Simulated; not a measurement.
# ScO3, a composed functional: a self-consistent calculation at fixed positions

Program: an electronic-structure code (development build), plane waves with its own PAW datasets. The system is an isolated atom, molecule or cluster in a periodic box.

## Input

Lengths are in Å, energies in eV and positions fractional. Keys for the starting density, mixing and convergence are left out.

```yaml
crystal:
  lattice:
    - [11.977399, 0.0, 0.0]
    - [0.0, 11.977399, 0.0]
    - [0.0, 0.0, 11.977399]
  atoms:
    - { symbol: Sc, position: [0.5, 0.5, 0.5] }
    - { symbol: O, position: [0.662923767, 0.5, 0.5] }
    - { symbol: O, position: [0.418538117, 0.641096121, 0.5] }
    - { symbol: O, position: [0.418538117, 0.358903879, 0.5] }
kpoints:
  mp_grid: { grid: [1, 1, 1], shift: [0.0, 0.0, 0.0] }
magnetization:
  spin_polarized: true
scf:
  occupations: { method: fermi_dirac }
hamiltonian:
  pseudopotentials: { kind: paw }
  xc: { exchange: r2scan, correlation: pbe }
basis:
  ecutwfc: 500
```

## Result

- Free energy: -3839.8213 eV per cell, -959.9553 eV per atom (its zero depends on the PAW datasets)
- Energy extrapolated to zero smearing: -3839.8212 eV per cell
- Valence electrons: 29
- k-points at the start of the run: 1
- Spin: collinear
- Total spin moment of the cell: about 3.0 μB

Electrons near each atom are the smooth valence density's integral over a sphere (radii in Å: Sc 1.40, O 0.95). The spheres may overlap, only waves up to 11 Å⁻¹ are summed, and the values aren't ionic charges. The spin moments are the program's own, from other spheres that don't overlap.

| Atom | Electrons | Spin moment, μB |
|---|---|---|
| Sc 1 | 10.10 | -0.07 |
| O 2 | 5.41 | 0.83 |
| O 3 | 5.41 | 0.83 |
| O 4 | 5.41 | 0.83 |

Long-wave Fourier components of the smooth valence density, as its integral over the cell times exp(-iG·r), in electrons:

| h k l | d, Å | Re | Im |
|---|---|---|---|
| 0 0 1 | 11.977 | -28.2 | 0.00 |
| 0 1 0 | 11.977 | -23.6 | 0.00 |
| 1 0 0 | 11.977 | -23.6 | -0.81 |
| 0 1 1 | 8.469 | 23.0 | 0.00 |
| 0 1 -1 | 8.469 | 23.0 | 0.00 |
| 1 0 1 | 8.469 | 23.0 | 0.78 |
| 1 0 -1 | 8.469 | 23.0 | 0.78 |
| 1 1 0 | 8.469 | 19.1 | -1.47 |
| 1 -1 0 | 8.469 | 19.1 | -1.47 |
| 1 1 1 | 6.915 | -18.6 | 1.43 |
| 1 1 -1 | 6.915 | -18.6 | 1.43 |
| 1 -1 1 | 6.915 | -18.6 | 1.43 |
| 1 -1 -1 | 6.915 | -18.6 | 1.43 |
| 0 0 2 | 5.989 | 26.1 | 0.00 |

This state isn't known to be the ground state.
